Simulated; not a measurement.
# O8Cd2Mo2, PBEsol: a self-consistent calculation at fixed positions

Program: an electronic-structure code (development build), plane waves with its own PAW datasets. The cell is strained, with displaced atoms. It was generated, and needn't be a real material.

## Input

Lengths are in Å, energies in eV and positions fractional. Keys for the starting density, mixing and convergence are left out.

```yaml
crystal:
  lattice:
    - [-0.025572, 5.263541, 0.005786]
    - [5.257277, -0.025572, 0.01709]
    - [2.597357, 2.612723, -5.636049]
  atoms:
    - { symbol: O, position: [0.222122, 0.345334, 0.839057] }
    - { symbol: O, position: [0.102393, 0.174009, 0.309488] }
    - { symbol: O, position: [0.923785, 0.834942, 0.839444] }
    - { symbol: O, position: [0.581349, 0.486972, 0.332185] }
    - { symbol: O, position: [0.510738, 0.930355, 0.680999] }
    - { symbol: O, position: [0.649879, 0.025083, 0.179946] }
    - { symbol: O, position: [0.772619, 0.390416, 0.709492] }
    - { symbol: O, position: [0.149782, 0.751955, 0.194382] }
    - { symbol: Cd, position: [0.495402, 0.500454, 0.979391] }
    - { symbol: Cd, position: [0.264443, 0.727888, 0.520907] }
    - { symbol: Mo, position: [0.01744, 0.000998, 0.981919] }
    - { symbol: Mo, position: [0.737652, 0.257718, 0.510186] }
kpoints:
  mp_grid: { grid: [4, 4, 3], shift: [0.0, 0.0, 0.0] }
magnetization:
  spin_polarized: false
scf:
  occupations: { method: gaussian, width: 0.1322 }
  lower_state_search: "off"
hamiltonian:
  pseudopotentials: { kind: paw }
  xc: pbesol
basis:
  ecutwfc: 420
```

## Result

- Free energy: -30648.3205 eV per cell, -2554.0267 eV per atom (its zero depends on the PAW datasets)
- Energy extrapolated to zero smearing: -30648.3205 eV per cell
- Valence electrons: 116
- k-points at the start of the run: 26
- Spin: not polarised

Electrons near each atom are the smooth valence density's integral over a sphere (radii in Å: O 0.95, Cd 1.40, Mo 1.40). The spheres may overlap, only waves up to 11 Å⁻¹ are summed, and the values aren't ionic charges.

| Atom | Electrons |
|---|---|
| O 1 | 5.74 |
| O 2 | 5.51 |
| O 3 | 5.77 |
| O 4 | 5.66 |
| O 5 | 5.73 |
| O 6 | 5.57 |
| O 7 | 5.72 |
| O 8 | 5.58 |
| Cd 9 | 18.60 |
| Cd 10 | 18.53 |
| Mo 11 | 13.91 |
| Mo 12 | 13.77 |

Long-wave Fourier components of the smooth valence density, as its integral over the cell times exp(-iG·r), in electrons:

| h k l | d, Å | Re | Im |
|---|---|---|---|
| 0 0 1 | 5.647 | 1.66 | 5.94 |
| 0 1 0 | 4.778 | -6.03 | 4.35 |
| 1 0 0 | 4.775 | -7.81 | -5.52 |
| 1 0 1 | 4.767 | -0.58 | 1.10 |
| 0 1 1 | 4.754 | -1.40 | -6.20 |
| 1 -1 0 | 3.738 | 1.28 | 1.72 |
| 1 1 1 | 3.701 | -2.46 | 4.91 |
| 1 -1 1 | 3.121 | 42.5 | -2.42 |
| 1 -1 -1 | 3.112 | 42.4 | -0.01 |
| 1 1 0 | 3.105 | 42.0 | 1.64 |
| 1 1 2 | 3.087 | 41.6 | 3.15 |
| 0 1 -1 | 3.070 | -0.42 | 0.38 |
| 1 0 -1 | 3.065 | 2.48 | 2.90 |
| 1 0 2 | 3.059 | -5.54 | -2.98 |

This state isn't known to be the ground state.
